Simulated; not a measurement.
# W2Cd, PBE: a self-consistent calculation at fixed positions

Program: an electronic-structure code (development build), plane waves with its own PAW datasets. The cell is a known structure type with other elements put in, at an estimated volume. It was generated, and needn't be a real material.

## Input

Lengths are in Å, energies in eV and positions fractional. Keys for the starting density, mixing and convergence are left out.

```yaml
crystal:
  lattice:
    - [0.0, 2.95034998, 0.0]
    - [2.95034998, 0.0, 0.0]
    - [1.47517549, 1.47517549, -6.90989581]
  atoms:
    - { symbol: W, position: [0.324, 0.324, 0.352], spin: 1, spin_axis: [-0.38439, -0.62029, 0.68373] }
    - { symbol: W, position: [0.676, 0.676, 0.648], spin: 1, spin_axis: [-0.12874, -0.97994, 0.15213] }
    - { symbol: Cd, position: [0.0, 0.0, 0.0] }
kpoints:
  mp_grid: { grid: [6, 6, 3], shift: [0.5, 0.5, 0.0] }
magnetization:
  noncollinear: true
  spin_orbit: false
scf:
  occupations: { method: fermi_dirac }
hamiltonian:
  pseudopotentials: { kind: paw }
  xc: pbe
basis:
  ecutwfc: 420
```

## Result

- Free energy: -29021.4331 eV per cell, -9673.8110 eV per atom (its zero depends on the PAW datasets)
- Energy extrapolated to zero smearing: -29021.3529 eV per cell
- Valence electrons: 48
- k-points at the start of the run: 33
- Spin: spinor wavefunctions, with every site's spin moment under 0.01 μB

Electrons near each atom are the smooth valence density's integral over a sphere (radii in Å: W 1.40, Cd 1.40). The spheres may overlap, only waves up to 11 Å⁻¹ are summed, and the values aren't ionic charges.

| Atom | Electrons |
|---|---|
| W 1 | 12.20 |
| W 2 | 12.20 |
| Cd 3 | 18.80 |

Long-wave Fourier components of the smooth valence density, as its integral over the cell times exp(-iG·r), in electrons:

| h k l | d, Å | Re | Im |
|---|---|---|---|
| 0 0 1 | 6.910 | 3.70 | 0.00 |
| 0 0 2 | 3.455 | 9.96 | 0.00 |
| 0 1 0 | 2.885 | 6.95 | 0.00 |
| 0 1 1 | 2.885 | 6.95 | 0.00 |
| 1 0 0 | 2.885 | 6.95 | 0.00 |
| 1 0 1 | 2.885 | 6.95 | 0.00 |
| 0 1 2 | 2.485 | 22.7 | 0.00 |
| 0 1 -1 | 2.485 | 22.7 | 0.00 |
| 1 0 2 | 2.485 | 22.7 | 0.00 |
| 1 0 -1 | 2.485 | 22.7 | 0.00 |
| 0 0 3 | 2.303 | 20.3 | 0.00 |
| 1 1 1 | 2.086 | 18.0 | 0.00 |
| 1 -1 0 | 2.086 | 18.0 | 0.00 |
| 0 1 3 | 2.017 | 3.46 | 0.00 |

This state isn't known to be the ground state.
